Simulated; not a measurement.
# Mn2Se4Cs3, PBE: a self-consistent calculation at fixed positions

Program: an electronic-structure code (development build), plane waves with its own PAW datasets. The cell is a crystal's, with a point defect. It was generated, and needn't be a real material.

## Input

Lengths are in Å, energies in eV and positions fractional. Keys for the starting density, mixing and convergence are left out.

```yaml
crystal:
  lattice:
    - [0.118661, -0.000232, 6.494649]
    - [7.485904, 0.044513, 0.134727]
    - [3.725627, 6.964104, -3.18021]
  atoms:
    - { symbol: Mn, position: [0.246837, 0.984628, 0.993222] }
    - { symbol: Mn, position: [0.744993, 0.026574, 0.0198] }
    - { symbol: Se, position: [0.90266, 0.297778, 0.79087] }
    - { symbol: Se, position: [0.144967, 0.704849, 0.221546] }
    - { symbol: Se, position: [0.570424, 0.101277, 0.179019] }
    - { symbol: Se, position: [0.413914, 0.925713, 0.810968] }
    - { symbol: Cs, position: [0.149034, 0.171481, 0.286412] }
    - { symbol: Cs, position: [0.346707, 0.4713, 0.707188] }
    - { symbol: Cs, position: [0.649893, 0.54805, 0.275056] }
kpoints:
  mp_grid: { grid: [3, 3, 3], shift: [0.5, 0.5, 0.0] }
magnetization:
  spin_polarized: false
scf:
  occupations: { method: fermi_dirac }
  lower_state_search: "off"
hamiltonian:
  pseudopotentials: { kind: paw }
  xc: pbe
basis:
  ecutwfc: 420
```

## Result

- Free energy: -46689.5716 eV per cell, -5187.7302 eV per atom (its zero depends on the PAW datasets)
- Energy extrapolated to zero smearing: -46689.3272 eV per cell
- Valence electrons: 121
- k-points at the start of the run: 14
- Spin: not polarised

Electrons near each atom are the smooth valence density's integral over a sphere (radii in Å: Mn 1.40, Se 1.40, Cs 1.40). The spheres may overlap, only waves up to 11 Å⁻¹ are summed, and the values aren't ionic charges.

| Atom | Electrons |
|---|---|
| Mn 1 | 14.34 |
| Mn 2 | 14.26 |
| Se 3 | 14.94 |
| Se 4 | 14.98 |
| Se 5 | 15.11 |
| Se 6 | 15.00 |
| Cs 7 | 6.72 |
| Cs 8 | 6.71 |
| Cs 9 | 6.72 |

Long-wave Fourier components of the smooth valence density, as its integral over the cell times exp(-iG·r), in electrons:

| h k l | d, Å | Re | Im |
|---|---|---|---|
| 0 0 1 | 6.941 | 41.4 | -7.97 |
| 0 1 1 | 6.620 | 47.8 | -4.87 |
| 0 1 0 | 6.553 | 33.6 | -8.21 |
| 1 0 -1 | 5.881 | -5.73 | 2.10 |
| 1 0 0 | 5.880 | -8.49 | -9.62 |
| 1 1 0 | 4.994 | 3.47 | -6.88 |
| 1 -1 -1 | 4.817 | -3.66 | 2.92 |
| 1 1 1 | 4.069 | 31.2 | -2.28 |
| 1 1 -1 | 4.039 | -31.6 | 2.26 |
| 1 -1 -2 | 3.973 | 23.6 | -3.54 |
| 0 1 2 | 3.957 | 22.0 | 1.31 |
| 1 -1 0 | 3.943 | -38.7 | 0.69 |
| 0 1 -1 | 3.915 | 22.1 | -0.01 |
| 1 0 -2 | 3.769 | -3.34 | 1.37 |

This state isn't known to be the ground state.
